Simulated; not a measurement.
# Ge2Zn2Na4, a composed functional: a self-consistent calculation at fixed positions

Program: an electronic-structure code (development build), plane waves with its own PAW datasets. The cell is disordered. It was generated, and needn't be a real material.

## Input

Lengths are in Å, energies in eV and positions fractional. Keys for the starting density, mixing and convergence are left out.

```yaml
crystal:
  lattice:
    - [5.468016, 0.386494, 0.003908]
    - [-0.914253, 6.63727, 0.441885]
    - [-0.515592, -0.865158, 5.360734]
  atoms:
    - { symbol: Ge, position: [0.293198, 0.476751, 0.810571] }
    - { symbol: Ge, position: [0.631117, 0.570358, 0.523828] }
    - { symbol: Zn, position: [0.755926, 0.200286, 0.270457] }
    - { symbol: Zn, position: [0.836055, 0.334058, 0.837438] }
    - { symbol: Na, position: [0.9893, 0.912376, 0.65022] }
    - { symbol: Na, position: [0.666245, 0.773893, 0.073768] }
    - { symbol: Na, position: [0.239366, 0.068401, 0.19124] }
    - { symbol: Na, position: [0.122401, 0.538725, 0.297361] }
kpoints:
  mp_grid: { grid: [4, 3, 4], shift: [0.5, 0.0, 0.0] }
magnetization:
  spin_polarized: false
scf:
  occupations: { method: fermi_dirac, width: 0.0295 }
  lower_state_search: "off"
hamiltonian:
  pseudopotentials: { kind: paw }
  xc: { exchange: r2scan, correlation: pbe }
basis:
  ecutwfc: 500
```

## Result

- Free energy: -21207.4545 eV per cell, -2650.9318 eV per atom (its zero depends on the PAW datasets)
- Energy extrapolated to zero smearing: -21207.4512 eV per cell
- Valence electrons: 88
- k-points at the start of the run: 24
- Spin: not polarised

Electrons near each atom are the smooth valence density's integral over a sphere (radii in Å: Ge 1.40, Zn 1.40, Na 1.40). The spheres may overlap, only waves up to 11 Å⁻¹ are summed, and the values aren't ionic charges.

| Atom | Electrons |
|---|---|
| Ge 1 | 12.73 |
| Ge 2 | 12.83 |
| Zn 3 | 11.05 |
| Zn 4 | 11.11 |
| Na 5 | 8.24 |
| Na 6 | 8.30 |
| Na 7 | 8.23 |
| Na 8 | 8.34 |

Long-wave Fourier components of the smooth valence density, as its integral over the cell times exp(-iG·r), in electrons:

| h k l | d, Å | Re | Im |
|---|---|---|---|
| 0 1 0 | 6.675 | -18.8 | -5.42 |
| 1 0 0 | 5.436 | 4.28 | 10.9 |
| 0 0 1 | 5.404 | -0.46 | -0.33 |
| 0 1 -1 | 4.391 | 7.17 | 8.04 |
| 1 -1 0 | 4.379 | 5.69 | 8.41 |
| 1 1 0 | 4.068 | 11.4 | -4.45 |
| 1 0 -1 | 4.064 | -2.10 | -6.97 |
| 0 1 1 | 4.032 | 2.47 | -19.7 |
| 1 0 1 | 3.637 | 1.81 | -2.55 |
| 1 1 -1 | 3.485 | -6.57 | -9.58 |
| 1 -1 -1 | 3.457 | -4.52 | -1.62 |
| 1 -1 1 | 3.350 | -10.2 | 20.6 |
| 0 2 0 | 3.337 | 11.8 | -2.88 |
| 1 1 1 | 3.057 | -13.3 | 9.78 |

This state isn't known to be the ground state.
